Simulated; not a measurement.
# O2NaCu, PBE +U: a self-consistent calculation at fixed positions

Program: an electronic-structure code (development build), plane waves with its own PAW datasets. The cell is strained, with displaced atoms. It was generated, and needn't be a real material.

## Input

Lengths are in Å, energies in eV and positions fractional. Keys for the starting density, mixing and convergence are left out.

```yaml
crystal:
  lattice:
    - [2.716453, -0.009092, 0.012196]
    - [1.340514, 5.188848, 0.014606]
    - [1.370974, -0.03262, 3.142986]
  atoms:
    - { symbol: O, position: [0.467131, 0.229564, 0.908475] }
    - { symbol: O, position: [0.579323, 0.771104, 0.090209] }
    - { symbol: Na, position: [0.020354, 0.499252, 0.493435] }
    - { symbol: Cu, position: [0.00121, 0.00676, 0.003684] }
kpoints:
  mp_grid: { grid: [7, 4, 6], shift: [0.5, 0.0, 0.0] }
magnetization:
  spin_polarized: true
scf:
  occupations: { method: methfessel_paxton, width: 0.0193 }
hamiltonian:
  pseudopotentials: { kind: paw }
  xc: pbe
  hubbard:
    projectors: all-electron-ortho-atomic
    sites: [{ species: Cu, l: d, u_eff: 2.09 }]
    double_counting: amf
basis:
  ecutwfc: 420
```

## Result

- Free energy: -9245.5480 eV per cell, -2311.3870 eV per atom (its zero depends on the PAW datasets)
- Energy extrapolated to zero smearing: -9245.5480 eV per cell
- Valence electrons: 40
- k-points at the start of the run: 86
- Spin: collinear, with every site's spin moment under 0.01 μB

Electrons near each atom are the smooth valence density's integral over a sphere (radii in Å: O 0.95, Na 1.40, Cu 1.40). The spheres may overlap, only waves up to 11 Å⁻¹ are summed, and the values aren't ionic charges.

| Atom | Electrons |
|---|---|
| O 1 | 5.70 |
| O 2 | 5.65 |
| Na 3 | 8.52 |
| Cu 4 | 19.91 |

Eigenvalues of the Hubbard occupation matrices (spin up; spin down):

- Cu 4 3d: 0.61 0.97 0.99 0.99 1.00; 0.61 0.97 0.99 0.99 1.00

Long-wave Fourier components of the smooth valence density, as its integral over the cell times exp(-iG·r), in electrons:

| h k l | d, Å | Re | Im |
|---|---|---|---|
| 0 1 0 | 5.193 | 10.5 | -0.75 |
| 0 0 1 | 3.137 | 15.5 | -0.58 |
| 0 1 -1 | 2.694 | 16.4 | -0.48 |
| 0 1 1 | 2.676 | 25.1 | -0.60 |
| 0 2 0 | 2.597 | 11.8 | -1.05 |
| 1 0 1 | 2.436 | 2.34 | 0.77 |
| 1 1 1 | 2.426 | 12.4 | -0.48 |
| 1 0 0 | 2.419 | 11.9 | 0.17 |
| 1 1 0 | 2.415 | 3.42 | 0.62 |
| 1 -1 1 | 2.036 | 21.3 | -0.99 |
| 1 -1 0 | 2.022 | 7.45 | 0.90 |
| 1 2 1 | 2.018 | 8.29 | -1.25 |
| 1 2 0 | 2.016 | 21.7 | -2.45 |
| 0 2 -1 | 2.007 | 0.28 | -0.48 |

This state isn't known to be the ground state.
